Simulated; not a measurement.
# K2Cr2F6, r2SCAN +U: a self-consistent calculation at fixed positions

Program: an electronic-structure code (development build), plane waves with its own PAW datasets. The cell is a known structure type with other elements put in, at an estimated volume. It was generated, and needn't be a real material.

## Input

Lengths are in Å, energies in eV and positions fractional. Keys for the starting density, mixing and convergence are left out.

```yaml
crystal:
  lattice:
    - [4.004588, 4.004588, 0.0]
    - [4.004588, -4.004588, 0.0]
    - [0.0, 0.0, 4.004588]
  atoms:
    - { symbol: K, position: [0.0, 0.0, 0.0] }
    - { symbol: K, position: [0.5, 0.5, 0.0] }
    - { symbol: Cr, position: [0.0, 0.5, 0.5] }
    - { symbol: Cr, position: [0.5, 0.0, 0.5] }
    - { symbol: F, position: [0.0, 0.5, 0.0] }
    - { symbol: F, position: [0.5, 0.0, 0.0] }
    - { symbol: F, position: [0.25, 0.75, 0.5] }
    - { symbol: F, position: [0.75, 0.25, 0.5] }
    - { symbol: F, position: [0.25, 0.25, 0.5] }
    - { symbol: F, position: [0.75, 0.75, 0.5] }
kpoints:
  mp_grid: { grid: [3, 3, 5], shift: [0.5, 0.5, 0.0] }
magnetization:
  spin_polarized: true
scf:
  occupations: { method: fermi_dirac, width: 0.0319 }
hamiltonian:
  pseudopotentials: { kind: paw }
  xc: r2scan
  hubbard:
    projectors: all-electron-ortho-atomic
    sites:
      - { species: Cr, l: d, u_eff: 2.23 }
      - { species: F, l: p, u_eff: 0.0 }
    v: [{ species: [Cr, F], l: [d, p], v: 1.49, r_cut: 2.403 }]
basis:
  ecutwfc: 500
```

## Result

- Free energy: -14719.2272 eV per cell, -1471.9227 eV per atom (its zero depends on the PAW datasets)
- Energy extrapolated to zero smearing: -14719.2272 eV per cell
- Valence electrons: 88
- k-points at the start of the run: 23 (the crystal's symmetry wasn't imposed)
- Spin: collinear
- Total spin moment of the cell: about 8.0 μB

Electrons near each atom are the smooth valence density's integral over a sphere (radii in Å: K 1.40, Cr 1.40, F 0.96). The spheres may overlap, only waves up to 11 Å⁻¹ are summed, and the values aren't ionic charges. The spin moments are the program's own, from other spheres that don't overlap.

| Atom | Electrons | Spin moment, μB |
|---|---|---|
| K 1 | 7.85 | 0.00 |
| K 2 | 7.85 | 0.00 |
| Cr 3 | 13.79 | 3.15 |
| Cr 4 | 13.79 | 3.15 |
| F 5 | 6.79 | 0.05 |
| F 6 | 6.79 | 0.05 |
| F 7 | 6.79 | 0.04 |
| F 8 | 6.79 | 0.04 |
| F 9 | 6.79 | 0.04 |
| F 10 | 6.79 | 0.04 |

Long-wave Fourier components of the smooth valence density, as its integral over the cell times exp(-iG·r), in electrons:

| h k l | d, Å | Re | Im |
|---|---|---|---|
| 0 0 1 | 4.005 | -21.6 | 0.00 |
| 1 1 0 | 4.005 | -21.6 | 0.00 |
| 1 -1 0 | 4.005 | -21.6 | 0.00 |
| 0 2 0 | 2.832 | 17.0 | 0.00 |
| 1 1 1 | 2.832 | 17.0 | 0.00 |
| 1 1 -1 | 2.832 | 17.0 | 0.00 |
| 1 -1 1 | 2.832 | 17.0 | 0.00 |
| 1 -1 -1 | 2.832 | 17.0 | 0.00 |
| 2 0 0 | 2.832 | 17.0 | 0.00 |
| 1 2 0 | 2.533 | -0.10 | 0.00 |
| 1 -2 0 | 2.533 | 0.10 | 0.00 |
| 2 1 0 | 2.533 | 0.10 | 0.00 |
| 2 -1 0 | 2.533 | -0.10 | 0.00 |
| 0 2 1 | 2.312 | 19.6 | 0.00 |

This state isn't known to be the ground state.
